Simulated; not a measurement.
# W2O2, PBE: a self-consistent calculation at fixed positions

Program: an electronic-structure code (development build), plane waves with its own PAW datasets. The cell is a known structure type with other elements put in, at an estimated volume. It was generated, and needn't be a real material.

## Input

Lengths are in Å, energies in eV and positions fractional. Keys for the starting density, mixing and convergence are left out.

```yaml
crystal:
  lattice:
    - [3.354103, 0.0, 0.0]
    - [0.0, 3.354103, 0.0]
    - [0.0, 0.0, 4.226449]
  atoms:
    - { symbol: W, position: [0.0, 0.5, 0.2368] }
    - { symbol: W, position: [0.5, 0.0, 0.7632] }
    - { symbol: O, position: [0.0, 0.0, 0.0] }
    - { symbol: O, position: [0.5, 0.5, 0.0] }
kpoints:
  mp_grid: { grid: [5, 5, 4], shift: [0.5, 0.5, 0.5] }
magnetization:
  spin_polarized: false
scf:
  occupations: { method: fermi_dirac, width: 0.0109 }
  lower_state_search: "off"
hamiltonian:
  pseudopotentials: { kind: paw }
  xc: pbe
basis:
  ecutwfc: 420
```

## Result

- Free energy: -21899.7309 eV per cell, -5474.9327 eV per atom (its zero depends on the PAW datasets)
- Energy extrapolated to zero smearing: -21899.7308 eV per cell
- Valence electrons: 40
- k-points at the start of the run: 12
- Spin: not polarised

Electrons near each atom are the smooth valence density's integral over a sphere (radii in Å: W 1.40, O 0.95). The spheres may overlap, only waves up to 11 Å⁻¹ are summed, and the values aren't ionic charges.

| Atom | Electrons |
|---|---|
| W 1 | 13.06 |
| W 2 | 13.06 |
| O 3 | 6.07 |
| O 4 | 6.07 |

Long-wave Fourier components of the smooth valence density, as its integral over the cell times exp(-iG·r), in electrons:

| h k l | d, Å | Re | Im |
|---|---|---|---|
| 0 0 1 | 4.226 | 11.5 | 0.00 |
| 0 1 1 | 2.627 | 0.00 | 12.3 |
| 0 1 -1 | 2.627 | 0.00 | -12.3 |
| 1 0 1 | 2.627 | 0.00 | -12.3 |
| 1 0 -1 | 2.627 | 0.00 | 12.3 |
| 1 1 0 | 2.372 | -3.38 | 0.00 |
| 1 -1 0 | 2.372 | -3.38 | 0.00 |
| 0 0 2 | 2.113 | -1.89 | 0.00 |
| 1 1 1 | 2.068 | 5.61 | 0.00 |
| 1 1 -1 | 2.068 | 5.61 | 0.00 |
| 1 -1 1 | 2.068 | 5.61 | 0.00 |
| 1 -1 -1 | 2.068 | 5.61 | 0.00 |
| 0 1 2 | 1.788 | 0.00 | 1.29 |
| 0 1 -2 | 1.788 | 0.00 | -1.29 |

This state isn't known to be the ground state.
